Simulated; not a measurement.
# MnN, r2SCAN: a self-consistent calculation at fixed positions

Program: an electronic-structure code (development build), plane waves with its own PAW datasets. The cell is a known structure type with other elements put in, at an estimated volume. It was generated, and needn't be a real material.

## Input

Lengths are in Å, energies in eV and positions fractional. Keys for the starting density, mixing and convergence are left out.

```yaml
crystal:
  lattice:
    - [0.0, 2.08971117, 2.08971117]
    - [2.08971117, 0.0, 2.08971117]
    - [2.08971117, 2.08971117, 0.0]
  atoms:
    - { symbol: Mn, position: [0.0, 0.0, 0.0], spin: 4.0 }
    - { symbol: "N", position: [0.5, 0.5, 0.5] }
kpoints:
  mp_grid: { grid: [7, 7, 7], shift: [0.0, 0.0, 0.0] }
magnetization:
  spin_polarized: true
scf:
  occupations: { method: fermi_dirac }
hamiltonian:
  pseudopotentials: { kind: paw }
  xc: r2scan
basis:
  ecutwfc: 500
```

## Result

- Free energy: -4289.8696 eV per cell, -2144.9348 eV per atom (its zero depends on the PAW datasets)
- Energy extrapolated to zero smearing: -4289.8542 eV per cell
- Valence electrons: 20
- k-points at the start of the run: 20
- Spin: collinear
- Total spin moment of the cell: about 3.7 μB

Electrons near each atom are the smooth valence density's integral over a sphere (radii in Å: Mn 1.40, N 1.02). The spheres may overlap, only waves up to 11 Å⁻¹ are summed, and the values aren't ionic charges. The spin moments are the program's own, from other spheres that don't overlap.

| Atom | Electrons | Spin moment, μB |
|---|---|---|
| Mn 1 | 14.93 | 3.30 |
| N 2 | 5.01 | 0.04 |

Long-wave Fourier components of the smooth valence density, as its integral over the cell times exp(-iG·r), in electrons:

| h k l | d, Å | Re | Im |
|---|---|---|---|
| 0 0 1 | 2.413 | 6.11 | 0.00 |
| 0 1 0 | 2.413 | 6.11 | 0.00 |
| 1 0 0 | 2.413 | 6.11 | 0.00 |
| 1 1 1 | 2.413 | 6.11 | 0.00 |
| 0 1 1 | 2.090 | 10.1 | 0.00 |
| 1 0 1 | 2.090 | 10.1 | 0.00 |
| 1 1 0 | 2.090 | 10.1 | 0.00 |
| 0 1 -1 | 1.478 | 6.08 | 0.00 |
| 1 0 -1 | 1.478 | 6.08 | 0.00 |
| 1 1 2 | 1.478 | 6.08 | 0.00 |
| 1 2 1 | 1.478 | 6.08 | 0.00 |
| 1 -1 0 | 1.478 | 6.08 | 0.00 |
| 2 1 1 | 1.478 | 6.08 | 0.00 |
| 0 1 2 | 1.260 | 3.29 | 0.00 |

This state isn't known to be the ground state.
